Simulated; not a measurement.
# Bi, PBE: a self-consistent calculation at fixed positions

Program: an electronic-structure code (development build), plane waves with its own PAW datasets. The system is an isolated atom, molecule or cluster in a periodic box.

## Input

Lengths are in Å, energies in eV and positions fractional. Keys for the starting density, mixing and convergence are left out.

```yaml
crystal:
  lattice:
    - [11.783095, 0.0, 0.0]
    - [0.0, 10.158418, 0.0]
    - [0.0, 0.0, 9.658442]
  atoms:
    - { symbol: Bi, position: [0.652868, 0.484176, 0.351841] }
kpoints:
  mp_grid: { grid: [1, 1, 1], shift: [0.0, 0.0, 0.0] }
magnetization:
  spin_polarized: false
scf:
  occupations: { method: gaussian, width: 0.0434 }
  lower_state_search: "off"
hamiltonian:
  pseudopotentials: { kind: paw }
  xc: pbe
basis:
  ecutwfc: 420
```

## Result

- Free energy: -12392.7471 eV per cell, -12392.7471 eV per atom (its zero depends on the PAW datasets)
- Energy extrapolated to zero smearing: -12392.7104 eV per cell
- Valence electrons: 15
- k-points at the start of the run: 1
- Spin: not polarised

Electrons near each atom are the smooth valence density's integral over a sphere (radii in Å: Bi 1.40). The spheres may overlap, only waves up to 11 Å⁻¹ are summed, and the values aren't ionic charges.

| Atom | Electrons |
|---|---|
| Bi 1 | 12.64 |

Long-wave Fourier components of the smooth valence density, as its integral over the cell times exp(-iG·r), in electrons:

| h k l | d, Å | Re | Im |
|---|---|---|---|
| 1 0 0 | 11.783 | -8.16 | 11.7 |
| 0 1 0 | 10.158 | -13.9 | -1.39 |
| 0 0 1 | 9.658 | -8.29 | -11.1 |
| 1 1 0 | 7.694 | 8.67 | -10.1 |
| 1 -1 0 | 7.694 | 6.50 | -11.6 |
| 1 0 1 | 7.470 | 13.2 | -0.39 |
| 1 0 -1 | 7.470 | -4.16 | -12.5 |
| 0 1 1 | 7.000 | 6.69 | 11.1 |
| 0 1 -1 | 7.000 | 8.76 | -9.60 |
| 1 1 1 | 6.018 | -12.4 | -0.86 |
| 1 1 -1 | 6.018 | 2.72 | 12.1 |
| 1 -1 1 | 6.018 | -12.3 | 1.60 |
| 1 -1 -1 | 6.018 | 5.06 | 11.3 |
| 2 0 0 | 5.891 | -4.22 | -11.6 |

This state isn't known to be the ground state.
